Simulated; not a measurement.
# Li3F6Tl, r2SCAN: a self-consistent calculation at fixed positions

Program: an electronic-structure code (development build), plane waves with its own PAW datasets. The cell is a known structure type with other elements put in, at an estimated volume. It was generated, and needn't be a real material.

## Input

Lengths are in Å, energies in eV and positions fractional. Keys for the starting density, mixing and convergence are left out.

```yaml
crystal:
  lattice:
    - [0.0, 5.440696, 0.0]
    - [5.440696, 0.0, 0.0]
    - [2.720348, 2.720348, -3.928466]
  atoms:
    - { symbol: Li, position: [0.5, 0.5, 0.0] }
    - { symbol: F, position: [0.21, 0.21, 0.58] }
    - { symbol: F, position: [0.79, 0.79, 0.42] }
    - { symbol: Li, position: [0.75, 0.25, 0.5] }
    - { symbol: Li, position: [0.25, 0.75, 0.5] }
    - { symbol: F, position: [0.0, 0.29, 0.0] }
    - { symbol: F, position: [0.29, 0.0, 0.0] }
    - { symbol: F, position: [0.0, 0.71, 0.0] }
    - { symbol: F, position: [0.71, 0.0, 0.0] }
    - { symbol: Tl, position: [0.0, 0.0, 0.0] }
kpoints:
  mp_grid: { grid: [4, 4, 5], shift: [0.5, 0.5, 0.5] }
magnetization:
  spin_polarized: false
scf:
  occupations: { method: fermi_dirac, width: 0.1231 }
  lower_state_search: "off"
hamiltonian:
  pseudopotentials: { kind: paw }
  xc: r2scan
basis:
  ecutwfc: 500
```

## Result

- Free energy: -16902.5171 eV per cell, -1690.2517 eV per atom (its zero depends on the PAW datasets)
- Energy extrapolated to zero smearing: -16902.4715 eV per cell
- Valence electrons: 64
- k-points at the start of the run: 26
- Spin: not polarised

Electrons near each atom are the smooth valence density's integral over a sphere (radii in Å: Li 1.40, F 0.96, Tl 1.40). The spheres may overlap, only waves up to 11 Å⁻¹ are summed, and the values aren't ionic charges.

| Atom | Electrons |
|---|---|
| Li 1 | 2.40 |
| F 2 | 7.08 |
| F 3 | 7.08 |
| Li 4 | 2.48 |
| Li 5 | 2.48 |
| F 6 | 7.18 |
| F 7 | 7.18 |
| F 8 | 7.18 |
| F 9 | 7.18 |
| Tl 10 | 19.15 |

Long-wave Fourier components of the smooth valence density, as its integral over the cell times exp(-iG·r), in electrons:

| h k l | d, Å | Re | Im |
|---|---|---|---|
| 0 1 0 | 4.473 | 19.7 | 0.00 |
| 0 1 1 | 4.473 | 19.7 | 0.00 |
| 1 0 0 | 4.473 | 19.7 | 0.00 |
| 1 0 1 | 4.473 | 19.7 | 0.00 |
| 0 0 1 | 3.929 | 20.3 | 0.00 |
| 1 1 1 | 3.847 | 12.5 | 0.00 |
| 1 -1 0 | 3.847 | 12.5 | 0.00 |
| 1 1 0 | 2.749 | -3.13 | 0.00 |
| 1 1 2 | 2.749 | -3.13 | 0.00 |
| 1 -1 1 | 2.749 | -3.13 | 0.00 |
| 1 -1 -1 | 2.749 | -3.13 | 0.00 |
| 0 2 1 | 2.720 | 23.3 | 0.00 |
| 2 0 1 | 2.720 | 23.3 | 0.00 |
| 0 1 2 | 2.360 | 4.25 | 0.00 |

This state isn't known to be the ground state.
